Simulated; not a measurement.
# O9P3KNi, r2SCAN: a self-consistent calculation at fixed positions

Program: an electronic-structure code (development build), plane waves with its own PAW datasets. The cell is strained, with displaced atoms. It was generated, and needn't be a real material.

## Input

Lengths are in Å, energies in eV and positions fractional. Keys for the starting density, mixing and convergence are left out.

```yaml
crystal:
  lattice:
    - [5.115112, 2.945893, 2.351708]
    - [-5.12698, 2.955611, 2.36529]
    - [0.002482, -5.908187, 2.366876]
  atoms:
    - { symbol: O, position: [0.641222, 0.887477, 0.947612] }
    - { symbol: O, position: [0.934492, 0.636258, 0.897842] }
    - { symbol: O, position: [0.900446, 0.944241, 0.636046] }
    - { symbol: P, position: [0.480375, 0.035747, 0.896798] }
    - { symbol: P, position: [0.898482, 0.482158, 0.040674] }
    - { symbol: P, position: [0.03388, 0.898072, 0.472081] }
    - { symbol: O, position: [0.277028, 0.874937, 0.635065] }
    - { symbol: O, position: [0.619573, 0.270242, 0.864146] }
    - { symbol: O, position: [0.869401, 0.626336, 0.281692] }
    - { symbol: K, position: [0.495622, 0.490166, 0.490545] }
    - { symbol: O, position: [0.361347, 0.097182, 0.066837] }
    - { symbol: O, position: [0.063407, 0.362173, 0.083414] }
    - { symbol: O, position: [0.094409, 0.068585, 0.357415] }
    - { symbol: Ni, position: [0.007091, 0.995586, 0.007254] }
kpoints:
  mp_grid: { grid: [3, 3, 3], shift: [0.5, 0.5, 0.0] }
magnetization:
  spin_polarized: false
scf:
  occupations: { method: fermi_dirac }
  lower_state_search: "off"
hamiltonian:
  pseudopotentials: { kind: paw }
  xc: r2scan
basis:
  ecutwfc: 500
```

## Result

- Free energy: -14787.9203 eV per cell, -1056.2800 eV per atom (its zero depends on the PAW datasets)
- Energy extrapolated to zero smearing: -14787.7896 eV per cell
- Valence electrons: 96
- k-points at the start of the run: 14
- Spin: not polarised

Electrons near each atom are the smooth valence density's integral over a sphere (radii in Å: O 0.95, P 1.39, K 1.40, Ni 1.38). The spheres may overlap, only waves up to 11 Å⁻¹ are summed, and the values aren't ionic charges.

| Atom | Electrons |
|---|---|
| O 1 | 5.79 |
| O 2 | 5.89 |
| O 3 | 5.86 |
| P 4 | 9.00 |
| P 5 | 9.04 |
| P 6 | 9.07 |
| O 7 | 6.04 |
| O 8 | 6.00 |
| O 9 | 6.03 |
| K 10 | 7.82 |
| O 11 | 5.92 |
| O 12 | 5.94 |
| O 13 | 5.93 |
| Ni 14 | 17.51 |

Long-wave Fourier components of the smooth valence density, as the integral over the cell of the density times exp(-iG·r), in electrons:

| h k l | d, Å | Re | Im |
|---|---|---|---|
| 0 1 0 | 5.540 | 22.9 | 3.23 |
| 0 0 1 | 5.538 | 23.1 | 2.32 |
| 1 0 0 | 5.524 | 22.7 | 2.60 |
| 1 -1 0 | 5.121 | 19.0 | -18.6 |
| 0 1 -1 | 5.120 | 17.9 | -15.3 |
| 1 0 -1 | 5.112 | 17.9 | 16.6 |
| 1 -1 -1 | 3.761 | -4.85 | 7.09 |
| 1 -1 1 | 3.758 | -4.62 | -8.23 |
| 1 1 -1 | 3.752 | -5.67 | -6.43 |
| 0 1 1 | 3.292 | 7.59 | -0.97 |
| 1 0 1 | 3.288 | 7.66 | -2.69 |
| 1 1 0 | 3.287 | 6.80 | -1.57 |
| 1 -2 0 | 3.034 | 14.2 | -0.65 |
| 0 2 -1 | 3.031 | 15.4 | 2.01 |

This state isn't known to be the ground state. Spin polarisation was switched off, and a magnetic state may lie much lower.
